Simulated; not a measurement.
# SeLa, Hartree-Fock: a self-consistent calculation at fixed positions

Program: an electronic-structure code (development build), plane waves with its own PAW datasets. The cell is a known structure type with other elements put in, at an estimated volume. It was generated, and needn't be a real material.

## Input

Lengths are in Å, energies in eV and positions fractional. Keys for the starting density, mixing and convergence are left out.

```yaml
crystal:
  lattice:
    - [0.0, 2.919723, 2.919723]
    - [2.919723, 0.0, 2.919723]
    - [2.919723, 2.919723, 0.0]
  atoms:
    - { symbol: Se, position: [0.0, 0.0, 0.0] }
    - { symbol: La, position: [0.5, 0.5, 0.5] }
kpoints:
  mp_grid: { grid: [3, 3, 3], shift: [0, 0, 0] }
magnetization:
  spin_polarized: false
scf:
  occupations: { method: fermi_dirac, width: 0.0436 }
hamiltonian:
  pseudopotentials: { kind: paw }
  xc: hf
basis:
  ecutwfc: 420
```

## Result

The hybrid ran on the mesh above. Its free energy and density were then corrected to a 5×5×5 mesh, by adding the change that a PBE run showed between the two meshes.

- Free energy: -11612.2667 eV per cell, -5806.1333 eV per atom (its zero depends on the PAW datasets)
- Valence electrons: 27
- k-points at the start of the run: 4
- Spin: not polarised

Electrons near each atom are the smooth valence density's integral over a sphere (radii in Å: Se 1.40, La 1.40). The spheres may overlap, only waves up to 11 Å⁻¹ are summed, and the values aren't ionic charges.

| Atom | Electrons |
|---|---|
| Se 1 | 15.45 |
| La 2 | 8.21 |

Long-wave Fourier components of the smooth valence density, as its integral over the cell times exp(-iG·r), in electrons:

| h k l | d, Å | Re | Im |
|---|---|---|---|
| 0 0 1 | 3.371 | 7.06 | 0.00 |
| 0 1 0 | 3.371 | 7.06 | 0.00 |
| 1 0 0 | 3.371 | 7.06 | 0.00 |
| 1 1 1 | 3.371 | 7.06 | 0.00 |
| 0 1 1 | 2.920 | 14.5 | 0.00 |
| 1 0 1 | 2.920 | 14.5 | 0.00 |
| 1 1 0 | 2.920 | 14.5 | 0.00 |
| 0 1 -1 | 2.065 | 9.57 | 0.00 |
| 1 0 -1 | 2.065 | 9.57 | 0.00 |
| 1 1 2 | 2.065 | 9.57 | 0.00 |
| 1 2 1 | 2.065 | 9.57 | 0.00 |
| 1 -1 0 | 2.065 | 9.57 | 0.00 |
| 2 1 1 | 2.065 | 9.57 | 0.00 |
| 0 1 2 | 1.761 | 5.97 | 0.00 |

A later search on this cell and these settings reached a state 159 meV per atom lower, so the state above isn't the ground state.
